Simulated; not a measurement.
# AgTi, PBE: a self-consistent calculation at fixed positions

Program: an electronic-structure code (development build), plane waves with its own PAW datasets. The cell matches entry 1509561 of the Crystallography Open Database, at 1.041 times its volume per atom.

## Input

Lengths are in Å, energies in eV and positions fractional. Keys for the starting density, mixing and convergence are left out.

```yaml
crystal:
  lattice:
    - [2.941212, 0.0, 0.0]
    - [0.0, 2.941212, 0.0]
    - [0.0, 0.0, 4.132088]
  atoms:
    - { symbol: Ag, position: [0.0, 0.0, 0.0] }
    - { symbol: Ti, position: [0.5, 0.5, 0.5] }
kpoints:
  mp_grid: { grid: [6, 6, 4], shift: [0.5, 0.5, 0.0] }
magnetization:
  spin_polarized: false
scf:
  occupations: { method: fermi_dirac }
  lower_state_search: "off"
hamiltonian:
  pseudopotentials: { kind: paw }
  xc: pbe
basis:
  ecutwfc: 420
```

## Result

- Free energy: -10090.0351 eV per cell, -5045.0175 eV per atom (its zero depends on the PAW datasets)
- Energy extrapolated to zero smearing: -10089.9701 eV per cell
- Valence electrons: 31
- k-points at the start of the run: 18
- Spin: not polarised

Electrons near each atom are the smooth valence density's integral over a sphere (radii in Å: Ag 1.40, Ti 1.40). The spheres may overlap, only waves up to 11 Å⁻¹ are summed, and the values aren't ionic charges.

| Atom | Electrons |
|---|---|
| Ag 1 | 18.20 |
| Ti 2 | 10.73 |

Long-wave Fourier components of the smooth valence density, as the integral over the cell of the density times exp(-iG·r), in electrons:

| h k l | d, Å | Re | Im |
|---|---|---|---|
| 0 0 1 | 4.132 | 6.13 | 0.00 |
| 0 1 0 | 2.941 | 5.35 | 0.00 |
| 1 0 0 | 2.941 | 5.35 | 0.00 |
| 0 1 1 | 2.396 | 16.2 | 0.00 |
| 0 1 -1 | 2.396 | 16.2 | 0.00 |
| 1 0 1 | 2.396 | 16.2 | 0.00 |
| 1 0 -1 | 2.396 | 16.2 | 0.00 |
| 1 1 0 | 2.080 | 13.8 | 0.00 |
| 1 -1 0 | 2.080 | 13.8 | 0.00 |
| 0 0 2 | 2.066 | 13.8 | 0.00 |
| 1 1 1 | 1.858 | 3.06 | 0.00 |
| 1 1 -1 | 1.858 | 3.06 | 0.00 |
| 1 -1 1 | 1.858 | 3.06 | 0.00 |
| 1 -1 -1 | 1.858 | 3.06 | 0.00 |

This state isn't known to be the ground state.
